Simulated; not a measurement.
# Ru4Pr4Si4, PBE: a self-consistent calculation at fixed positions

Program: an electronic-structure code (development build), plane waves with its own PAW datasets. The cell matches entry 1536472 of the Crystallography Open Database, at 1.018 times its volume per atom.

## Input

Lengths are in Å, energies in eV and positions fractional. Keys for the starting density, mixing and convergence are left out.

```yaml
crystal:
  lattice:
    - [4.21660921, 0.0, 0.0]
    - [0.0, 8.43321843, 0.0]
    - [0.0, 0.0, 6.92038917]
  atoms:
    - { symbol: Ru, position: [0.75, 0.125, 0.0] }
    - { symbol: Ru, position: [0.75, 0.625, 0.0] }
    - { symbol: Ru, position: [0.25, 0.375, 0.0] }
    - { symbol: Ru, position: [0.25, 0.875, 0.0] }
    - { symbol: Pr, position: [0.25, 0.125, 0.676] }
    - { symbol: Pr, position: [0.25, 0.625, 0.676] }
    - { symbol: Pr, position: [0.75, 0.375, 0.324] }
    - { symbol: Pr, position: [0.75, 0.875, 0.324] }
    - { symbol: Si, position: [0.25, 0.125, 0.173] }
    - { symbol: Si, position: [0.25, 0.625, 0.173] }
    - { symbol: Si, position: [0.75, 0.375, 0.827] }
    - { symbol: Si, position: [0.75, 0.875, 0.827] }
kpoints:
  mp_grid: { grid: [4, 2, 3], shift: [0.0, 0.5, 0.0] }
magnetization:
  spin_polarized: true
scf:
  occupations: { method: methfessel_paxton, width: 0.128 }
hamiltonian:
  pseudopotentials: { kind: paw }
  xc: pbe
basis:
  ecutwfc: 420
```

## Result

- Free energy: -53805.2695 eV per cell, -4483.7725 eV per atom (its zero depends on the PAW datasets)
- Energy extrapolated to zero smearing: -53805.2722 eV per cell
- Valence electrons: 132
- k-points at the start of the run: 6
- Spin: collinear
- Total spin moment of the cell: about 10.1 μB

Electrons near each atom are the smooth valence density's integral over a sphere (radii in Å: Ru 1.40, Pr 1.40, Si 1.40). The spheres may overlap, only waves up to 11 Å⁻¹ are summed, and the values aren't ionic charges. The spin moments are the program's own, from other spheres that don't overlap.

| Atom | Electrons | Spin moment, μB |
|---|---|---|
| Ru 1 | 15.44 | -0.07 |
| Ru 2 | 15.44 | -0.07 |
| Ru 3 | 15.44 | -0.07 |
| Ru 4 | 15.44 | -0.07 |
| Pr 5 | 10.48 | 2.20 |
| Pr 6 | 10.48 | 2.20 |
| Pr 7 | 10.48 | 2.20 |
| Pr 8 | 10.48 | 2.20 |
| Si 9 | 3.78 | -0.01 |
| Si 10 | 3.78 | -0.01 |
| Si 11 | 3.78 | -0.01 |
| Si 12 | 3.78 | -0.01 |

Long-wave Fourier components of the smooth valence density, as its integral over the cell times exp(-iG·r), in electrons:

| h k l | d, Å | Re | Im |
|---|---|---|---|
| 0 0 1 | 6.920 | 44.6 | 0.00 |
| 0 2 1 | 3.601 | 19.2 | 0.00 |
| 0 2 -1 | 3.601 | -19.2 | 0.00 |
| 1 0 1 | 3.601 | 19.3 | 0.00 |
| 1 0 -1 | 3.601 | -19.3 | 0.00 |
| 0 0 2 | 3.460 | 23.4 | 0.00 |
| 1 2 0 | 2.982 | 11.9 | 0.00 |
| 1 -2 0 | 2.982 | -11.9 | 0.00 |
| 1 2 1 | 2.738 | 42.7 | 0.00 |
| 1 2 -1 | 2.738 | 42.7 | 0.00 |
| 1 -2 1 | 2.738 | -42.7 | 0.00 |
| 1 -2 -1 | 2.738 | -42.7 | 0.00 |
| 0 2 2 | 2.675 | -17.3 | 0.00 |
| 0 2 -2 | 2.675 | 17.3 | 0.00 |

This state isn't known to be the ground state. An open f shell has many self-consistent states, and a run often ends in a higher one.
